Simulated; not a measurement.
# Pt3Au3Mg3, a composed functional: a self-consistent calculation at fixed positions

Program: an electronic-structure code (development build), plane waves with its own PAW datasets. The cell is a known structure type with other elements put in, at an estimated volume. It was generated, and needn't be a real material.

## Input

Lengths are in Å, energies in eV and positions fractional. Keys for the starting density, mixing and convergence are left out.

```yaml
crystal:
  lattice:
    - [6.9464, 0.0, 0.0]
    - [-3.4732, 6.015763, 0.0]
    - [0.0, 0.0, 3.807262]
  atoms:
    - { symbol: Pt, position: [0.0, 0.0, 0.0] }
    - { symbol: Au, position: [0.41444, 0.0, 0.0] }
    - { symbol: Au, position: [0.58556, 0.58556, 0.0] }
    - { symbol: Au, position: [0.0, 0.41444, 0.0] }
    - { symbol: Mg, position: [0.7612, 0.0, 0.5] }
    - { symbol: Mg, position: [0.2388, 0.2388, 0.5] }
    - { symbol: Mg, position: [0.0, 0.7612, 0.5] }
    - { symbol: Pt, position: [0.6667, 0.3333, 0.5] }
    - { symbol: Pt, position: [0.3333, 0.6667, 0.5] }
kpoints:
  mp_grid: { grid: [3, 3, 5], shift: [0.0, 0.0, 0.5] }
magnetization:
  spin_polarized: false
scf:
  occupations: { method: methfessel_paxton, width: 0.098 }
  lower_state_search: "off"
hamiltonian:
  pseudopotentials: { kind: paw }
  xc: { exchange: r2scan, correlation: pbesol }
basis:
  ecutwfc: 500
```

## Result

- Free energy: -82971.5463 eV per cell, -9219.0607 eV per atom (its zero depends on the PAW datasets)
- Energy extrapolated to zero smearing: -82971.5476 eV per cell
- Valence electrons: 141
- k-points at the start of the run: 12
- Spin: not polarised

Electrons near each atom are the smooth valence density's integral over a sphere (radii in Å: Pt 1.40, Au 1.40, Mg 1.40). The spheres may overlap, only waves up to 11 Å⁻¹ are summed, and the values aren't ionic charges.

| Atom | Electrons |
|---|---|
| Pt 1 | 17.33 |
| Au 2 | 17.84 |
| Au 3 | 17.84 |
| Au 4 | 17.84 |
| Mg 5 | 9.21 |
| Mg 6 | 9.21 |
| Mg 7 | 9.21 |
| Pt 8 | 17.02 |
| Pt 9 | 17.02 |

Long-wave Fourier components of the smooth valence density, as its integral over the cell times exp(-iG·r), in electrons:

| h k l | d, Å | Re | Im |
|---|---|---|---|
| 0 1 0 | 6.016 | -1.85 | 0.00 |
| 1 0 0 | 6.016 | -1.85 | 0.00 |
| 1 -1 0 | 6.016 | -1.87 | 0.00 |
| 0 0 1 | 3.807 | 5.41 | 0.00 |
| 1 1 0 | 3.473 | 14.3 | -11.1 |
| 1 -2 0 | 3.473 | 14.3 | -11.1 |
| 2 -1 0 | 3.473 | 14.3 | 11.1 |
| 0 1 1 | 3.217 | 5.98 | 0.00 |
| 0 1 -1 | 3.217 | 5.98 | 0.00 |
| 1 0 1 | 3.217 | 5.98 | 0.00 |
| 1 0 -1 | 3.217 | 5.98 | 0.00 |
| 1 -1 1 | 3.217 | 5.99 | 0.00 |
| 1 -1 -1 | 3.217 | 5.99 | 0.00 |
| 0 2 0 | 3.008 | 16.1 | 0.00 |

This state isn't known to be the ground state.
